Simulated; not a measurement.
# Ga17N18, r2SCAN: a self-consistent calculation at fixed positions

Program: an electronic-structure code (development build), plane waves with its own PAW datasets. The cell is a crystal's, with a point defect. It was generated, and needn't be a real material.

## Input

Lengths are in Å, energies in eV and positions fractional. Keys for the starting density, mixing and convergence are left out.

```yaml
crystal:
  lattice:
    - [9.66503578, 0.0, 0.0]
    - [-4.83251789, 8.37016652, 0.0]
    - [0.0, 0.0, 5.20301093]
  atoms:
    - { symbol: Ga, position: [0.111111111, 0.222222222, 0.0] }
    - { symbol: Ga, position: [0.111111111, 0.555555556, 0.0] }
    - { symbol: Ga, position: [0.444444444, 0.888888889, 0.0] }
    - { symbol: Ga, position: [0.444444444, 0.222222222, 0.0] }
    - { symbol: Ga, position: [0.444444444, 0.555555556, 0.0] }
    - { symbol: Ga, position: [0.777777778, 0.888888889, 0.0] }
    - { symbol: Ga, position: [0.777777778, 0.222222222, 0.0] }
    - { symbol: Ga, position: [0.777777778, 0.555555556, 0.0] }
    - { symbol: Ga, position: [0.222222222, 0.777777778, 0.5] }
    - { symbol: Ga, position: [0.222222222, 0.111111111, 0.5] }
    - { symbol: Ga, position: [0.222222222, 0.444444444, 0.5] }
    - { symbol: Ga, position: [0.555555556, 0.777777778, 0.5] }
    - { symbol: Ga, position: [0.555555556, 0.111111111, 0.5] }
    - { symbol: Ga, position: [0.555555556, 0.444444444, 0.5] }
    - { symbol: Ga, position: [0.888888889, 0.777777778, 0.5] }
    - { symbol: Ga, position: [0.888888889, 0.111111111, 0.5] }
    - { symbol: Ga, position: [0.888888889, 0.444444444, 0.5] }
    - { symbol: "N", position: [0.111111111, 0.888888889, 0.389156312], spin: 0.75 }
    - { symbol: "N", position: [0.111111111, 0.222222222, 0.379] }
    - { symbol: "N", position: [0.111111111, 0.555555556, 0.379] }
    - { symbol: "N", position: [0.444444444, 0.888888889, 0.379] }
    - { symbol: "N", position: [0.444444444, 0.222222222, 0.379] }
    - { symbol: "N", position: [0.444444444, 0.555555556, 0.379] }
    - { symbol: "N", position: [0.777777778, 0.888888889, 0.379] }
    - { symbol: "N", position: [0.777777778, 0.222222222, 0.379] }
    - { symbol: "N", position: [0.777777778, 0.555555556, 0.379] }
    - { symbol: "N", position: [0.225212247, 0.774787753, 0.875743863], spin: 0.75 }
    - { symbol: "N", position: [0.225212247, 0.11709116, 0.875743863], spin: 0.75 }
    - { symbol: "N", position: [0.222222222, 0.444444444, 0.879] }
    - { symbol: "N", position: [0.555555556, 0.777777778, 0.879] }
    - { symbol: "N", position: [0.555555556, 0.111111111, 0.879] }
    - { symbol: "N", position: [0.555555556, 0.444444444, 0.879] }
    - { symbol: "N", position: [0.88290884, 0.774787753, 0.875743863], spin: 0.75 }
    - { symbol: "N", position: [0.888888889, 0.111111111, 0.879] }
    - { symbol: "N", position: [0.888888889, 0.444444444, 0.879] }
kpoints:
  mp_grid: { grid: [2, 2, 4], shift: [0.0, 0.0, 0.0] }
magnetization:
  spin_polarized: true
scf:
  occupations: { method: fermi_dirac }
hamiltonian:
  pseudopotentials: { kind: paw }
  xc: r2scan
basis:
  ecutwfc: 500
```

## Result

- Free energy: -71376.7949 eV per cell, -2039.3370 eV per atom (its zero depends on the PAW datasets)
- Energy extrapolated to zero smearing: -71376.7759 eV per cell
- Valence electrons: 311
- k-points at the start of the run: 6
- Spin: collinear

Electrons near each atom are the smooth valence density's integral over a sphere (radii in Å: Ga 1.40, N 1.02). The spheres may overlap, only waves up to 11 Å⁻¹ are summed, and the values aren't ionic charges. The spin moments are the program's own, from other spheres that don't overlap.

| Atom | Electrons | Spin moment, μB |
|---|---|---|
| Ga 1 | 12.85 | 0.00 |
| Ga 2 | 12.85 | 0.00 |
| Ga 3 | 12.85 | 0.00 |
| Ga 4 | 12.85 | 0.00 |
| Ga 5 | 12.84 | 0.00 |
| Ga 6 | 12.85 | 0.00 |
| Ga 7 | 12.84 | 0.00 |
| Ga 8 | 12.85 | 0.00 |
| Ga 9 | 12.86 | 0.00 |
| Ga 10 | 12.86 | 0.00 |
| Ga 11 | 12.85 | 0.00 |
| Ga 12 | 12.85 | 0.00 |
| Ga 13 | 12.85 | 0.00 |
| Ga 14 | 12.85 | 0.00 |
| Ga 15 | 12.86 | 0.00 |
| Ga 16 | 12.85 | 0.00 |
| Ga 17 | 12.85 | 0.00 |
| N 18 | 4.78 | 0.58 |
| N 19 | 5.01 | 0.01 |
| N 20 | 5.01 | 0.01 |
| N 21 | 5.01 | 0.01 |
| N 22 | 5.01 | 0.01 |
| N 23 | 5.01 | 0.00 |
| N 24 | 5.01 | 0.01 |
| N 25 | 5.01 | 0.00 |
| N 26 | 5.01 | 0.01 |
| N 27 | 4.79 | 0.52 |
| N 28 | 4.80 | 0.52 |
| N 29 | 5.00 | 0.06 |
| N 30 | 5.00 | 0.06 |
| N 31 | 5.01 | 0.00 |
| N 32 | 5.00 | 0.06 |
| N 33 | 4.80 | 0.52 |
| N 34 | 5.01 | 0.00 |
| N 35 | 5.01 | 0.00 |

Long-wave Fourier components of the smooth valence density, as its integral over the cell times exp(-iG·r), in electrons:

| h k l | d, Å | Re | Im |
|---|---|---|---|
| 1 0 0 | 8.370 | -9.61 | 7.95 |
| 1 -1 0 | 8.370 | -2.08 | 12.3 |
| 0 1 0 | 8.370 | -9.61 | -7.95 |
| 0 0 1 | 5.203 | -11.5 | 0.34 |
| 1 1 0 | 4.832 | -11.3 | 0.00 |
| 1 -2 0 | 4.832 | 5.67 | 9.82 |
| 2 -1 0 | 4.832 | 5.67 | 9.82 |
| 0 1 1 | 4.419 | -8.59 | -7.02 |
| 0 1 -1 | 4.419 | -8.35 | -7.13 |
| 1 0 1 | 4.419 | -8.35 | 7.13 |
| 1 0 -1 | 4.419 | -8.59 | 7.02 |
| 1 -1 1 | 4.419 | -1.79 | 11.0 |
| 1 -1 -1 | 4.419 | -2.00 | 10.8 |
| 2 0 0 | 4.185 | -2.12 | 10.6 |

This state isn't known to be the ground state.
